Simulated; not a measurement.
# ZnMnSn2Sr2, PBE: a self-consistent calculation at fixed positions

Program: an electronic-structure code (development build), plane waves with its own PAW datasets. The cell is a crystal's, with a point defect. It was generated, and needn't be a real material.

## Input

Lengths are in Å, energies in eV and positions fractional. Keys for the starting density, mixing and convergence are left out.

```yaml
crystal:
  lattice:
    - [4.62112, -0.049952, 0.067011]
    - [-0.049952, 4.612014, 0.062607]
    - [0.111371, 0.104052, 7.662634]
  atoms:
    - { symbol: Zn, position: [0.992092, 0.997012, 0.993301] }
    - { symbol: Mn, position: [0.487884, 0.507011, 2.1e-05] }
    - { symbol: Sn, position: [0.992925, 0.505078, 0.68297] }
    - { symbol: Sn, position: [0.485573, 0.989019, 0.34214] }
    - { symbol: Sr, position: [0.035336, 0.49876, 0.198043] }
    - { symbol: Sr, position: [0.509531, 0.007211, 0.789949] }
kpoints:
  mp_grid: { grid: [4, 4, 3], shift: [0.0, 0.5, 0.0] }
magnetization:
  spin_polarized: false
scf:
  occupations: { method: fermi_dirac }
  lower_state_search: "off"
hamiltonian:
  pseudopotentials: { kind: paw }
  xc: pbe
basis:
  ecutwfc: 420
```

## Result

- Free energy: -26350.9047 eV per cell, -4391.8175 eV per atom (its zero depends on the PAW datasets)
- Energy extrapolated to zero smearing: -26350.7524 eV per cell
- Valence electrons: 75
- k-points at the start of the run: 24
- Spin: not polarised

Electrons near each atom are the smooth valence density's integral over a sphere (radii in Å: Zn 1.40, Mn 1.40, Sn 1.40, Sr 1.40). The spheres may overlap, only waves up to 11 Å⁻¹ are summed, and the values aren't ionic charges.

| Atom | Electrons |
|---|---|
| Zn 1 | 11.22 |
| Mn 2 | 14.26 |
| Sn 3 | 12.11 |
| Sn 4 | 12.08 |
| Sr 5 | 8.24 |
| Sr 6 | 8.24 |

Long-wave Fourier components of the smooth valence density, as its integral over the cell times exp(-iG·r), in electrons:

| h k l | d, Å | Re | Im |
|---|---|---|---|
| 0 0 1 | 7.658 | 18.1 | 1.62 |
| 1 0 0 | 4.619 | -2.69 | -2.06 |
| 0 1 0 | 4.610 | -2.61 | 1.48 |
| 1 0 1 | 4.008 | -3.48 | 5.80 |
| 0 1 1 | 3.999 | -3.73 | -5.22 |
| 1 0 -1 | 3.905 | 2.13 | -6.76 |
| 0 1 -1 | 3.902 | -4.68 | 5.47 |
| 0 0 2 | 3.829 | 0.99 | 1.69 |
| 1 -1 0 | 3.300 | -7.80 | 1.97 |
| 1 1 0 | 3.227 | -7.31 | 1.04 |
| 1 -1 1 | 3.032 | 25.3 | 1.77 |
| 1 -1 -1 | 3.029 | 22.6 | 2.71 |
| 1 1 1 | 3.017 | 23.3 | 1.58 |
| 1 0 2 | 2.991 | -3.50 | -17.4 |

This state isn't known to be the ground state.
